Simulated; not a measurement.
# O8Cl2B4Tb2, a composed functional: a self-consistent calculation at fixed positions

Program: an electronic-structure code (development build), plane waves with its own PAW datasets. The cell is a known structure type with other elements put in, at an estimated volume. It was generated, and needn't be a real material.

## Input

Lengths are in Å, energies in eV and positions fractional. Keys for the starting density, mixing and convergence are left out.

```yaml
crystal:
  lattice:
    - [4.183608, 0.0, 0.0]
    - [2.016927, 6.200117, 0.0]
    - [0.11606, 1.0863, 7.966571]
  atoms:
    - { symbol: O, position: [0.5147, 0.6298, 0.1855] }
    - { symbol: O, position: [0.4853, 0.3702, 0.8145] }
    - { symbol: Cl, position: [0.8544, 0.7972, 0.4576] }
    - { symbol: Cl, position: [0.1456, 0.2028, 0.5424] }
    - { symbol: B, position: [0.842, 0.6482, 0.1468] }
    - { symbol: B, position: [0.158, 0.3518, 0.8532] }
    - { symbol: O, position: [0.0906, 0.4653, 0.1796] }
    - { symbol: O, position: [0.9094, 0.5347, 0.8204] }
    - { symbol: O, position: [0.6314, 0.2337, 0.2105] }
    - { symbol: O, position: [0.3686, 0.7663, 0.7895] }
    - { symbol: O, position: [0.8358, 0.8485, 0.0789] }
    - { symbol: O, position: [0.1642, 0.1515, 0.9211] }
    - { symbol: B, position: [0.4303, 0.4375, 0.196] }
    - { symbol: B, position: [0.5697, 0.5625, 0.804] }
    - { symbol: Tb, position: [0.21005, 0.03378, 0.22147] }
    - { symbol: Tb, position: [0.78995, 0.96622, 0.77853] }
kpoints:
  mp_grid: { grid: [5, 3, 3], shift: [0.5, 0.0, 0.5] }
magnetization:
  spin_polarized: false
scf:
  occupations: { method: fermi_dirac, width: 0.0797 }
  lower_state_search: "off"
hamiltonian:
  pseudopotentials: { kind: paw }
  xc: { exchange: { b88: 0.72, pbe: 0.28 }, correlation: vwn5 }
basis:
  ecutwfc: 420
```

## Result

- Free energy: -27546.8223 eV per cell, -1721.6764 eV per atom (its zero depends on the PAW datasets)
- Energy extrapolated to zero smearing: -27546.7587 eV per cell
- Valence electrons: 112
- k-points at the start of the run: 23
- Spin: not polarised

Electrons near each atom are the smooth valence density's integral over a sphere (radii in Å: O 0.95, Cl 1.28, B 1.15, Tb 1.40). The spheres may overlap, only waves up to 11 Å⁻¹ are summed, and the values aren't ionic charges.

| Atom | Electrons |
|---|---|
| O 1 | 6.03 |
| O 2 | 6.03 |
| Cl 3 | 6.25 |
| Cl 4 | 6.25 |
| B 5 | 5.51 |
| B 6 | 5.51 |
| O 7 | 6.15 |
| O 8 | 6.15 |
| O 9 | 5.93 |
| O 10 | 5.93 |
| O 11 | 5.92 |
| O 12 | 5.92 |
| B 13 | 5.43 |
| B 14 | 5.43 |
| Tb 15 | 16.59 |
| Tb 16 | 16.59 |

Long-wave Fourier components of the smooth valence density, as its integral over the cell times exp(-iG·r), in electrons:

| h k l | d, Å | Re | Im |
|---|---|---|---|
| 0 0 1 | 7.967 | 21.1 | 0.00 |
| 0 1 0 | 6.143 | 17.4 | 0.00 |
| 0 1 1 | 5.218 | -5.80 | 0.00 |
| 0 1 -1 | 4.575 | 1.71 | 0.00 |
| 0 0 2 | 3.983 | -37.9 | 0.00 |
| 1 0 0 | 3.977 | 8.23 | 0.00 |
| 1 1 0 | 3.943 | -6.08 | 0.00 |
| 1 1 1 | 3.619 | -13.8 | 0.00 |
| 1 0 -1 | 3.599 | 13.4 | 0.00 |
| 0 1 2 | 3.570 | -4.78 | 0.00 |
| 1 0 1 | 3.518 | -16.0 | 0.00 |
| 1 1 -1 | 3.454 | 14.4 | 0.00 |
| 0 1 -2 | 3.153 | -6.70 | 0.00 |
| 0 2 0 | 3.072 | 11.9 | 0.00 |

This state isn't known to be the ground state.
